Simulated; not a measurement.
# Ge4Au2, PBE: a self-consistent calculation at fixed positions

Program: an electronic-structure code (development build), plane waves with its own PAW datasets. The cell is a known structure type with other elements put in, then strained and with its atoms displaced. It was generated, and needn't be a real material.

## Input

Lengths are in Å, energies in eV and positions fractional. Keys for the starting density, mixing and convergence are left out.

```yaml
crystal:
  lattice:
    - [0.068581, 3.917623, 0.058852]
    - [3.962912, 0.068581, -0.094659]
    - [2.175089, 1.894034, -6.628709]
  atoms:
    - { symbol: Ge, position: [0.403051, 0.403786, 0.182635] }
    - { symbol: Ge, position: [0.149871, 0.670674, 0.680351] }
    - { symbol: Ge, position: [0.335872, 0.841424, 0.326196] }
    - { symbol: Ge, position: [0.599009, 0.577478, 0.829931] }
    - { symbol: Au, position: [0.007625, 0.014111, 0.005165] }
    - { symbol: Au, position: [0.751672, 0.261848, 0.495017] }
kpoints:
  mp_grid: { grid: [5, 5, 3], shift: [0.0, 0.0, 0.0] }
magnetization:
  spin_polarized: false
scf:
  occupations: { method: fermi_dirac }
  lower_state_search: "off"
hamiltonian:
  pseudopotentials: { kind: paw }
  xc: pbe
basis:
  ecutwfc: 420
```

## Result

- Free energy: -43473.6720 eV per cell, -7245.6120 eV per atom (its zero depends on the PAW datasets)
- Energy extrapolated to zero smearing: -43473.6396 eV per cell
- Valence electrons: 94
- k-points at the start of the run: 38
- Spin: not polarised

Electrons near each atom are the smooth valence density's integral over a sphere (radii in Å: Ge 1.40, Au 1.40). The spheres may overlap, only waves up to 11 Å⁻¹ are summed, and the values aren't ionic charges.

| Atom | Electrons |
|---|---|
| Ge 1 | 13.46 |
| Ge 2 | 13.44 |
| Ge 3 | 13.45 |
| Ge 4 | 13.44 |
| Au 5 | 17.84 |
| Au 6 | 17.83 |

Long-wave Fourier components of the smooth valence density, as its integral over the cell times exp(-iG·r), in electrons:

| h k l | d, Å | Re | Im |
|---|---|---|---|
| 0 0 1 | 6.603 | 0.10 | -1.30 |
| 0 1 1 | 3.843 | -5.03 | -6.32 |
| 1 0 0 | 3.785 | -2.88 | -4.73 |
| 0 1 0 | 3.741 | -4.99 | 2.47 |
| 1 0 1 | 3.721 | -5.41 | 4.61 |
| 0 0 2 | 3.301 | 0.74 | 1.45 |
| 0 1 2 | 3.017 | 13.3 | -15.9 |
| 1 0 -1 | 2.972 | 14.2 | -14.1 |
| 1 0 2 | 2.881 | 11.2 | 11.3 |
| 0 1 -1 | 2.874 | 14.1 | 12.2 |
| 1 1 1 | 2.834 | -0.17 | -0.78 |
| 1 -1 0 | 2.734 | 0.01 | -2.96 |
| 1 1 2 | 2.616 | 37.1 | -2.80 |
| 1 1 0 | 2.593 | 34.9 | -1.84 |

This state isn't known to be the ground state.
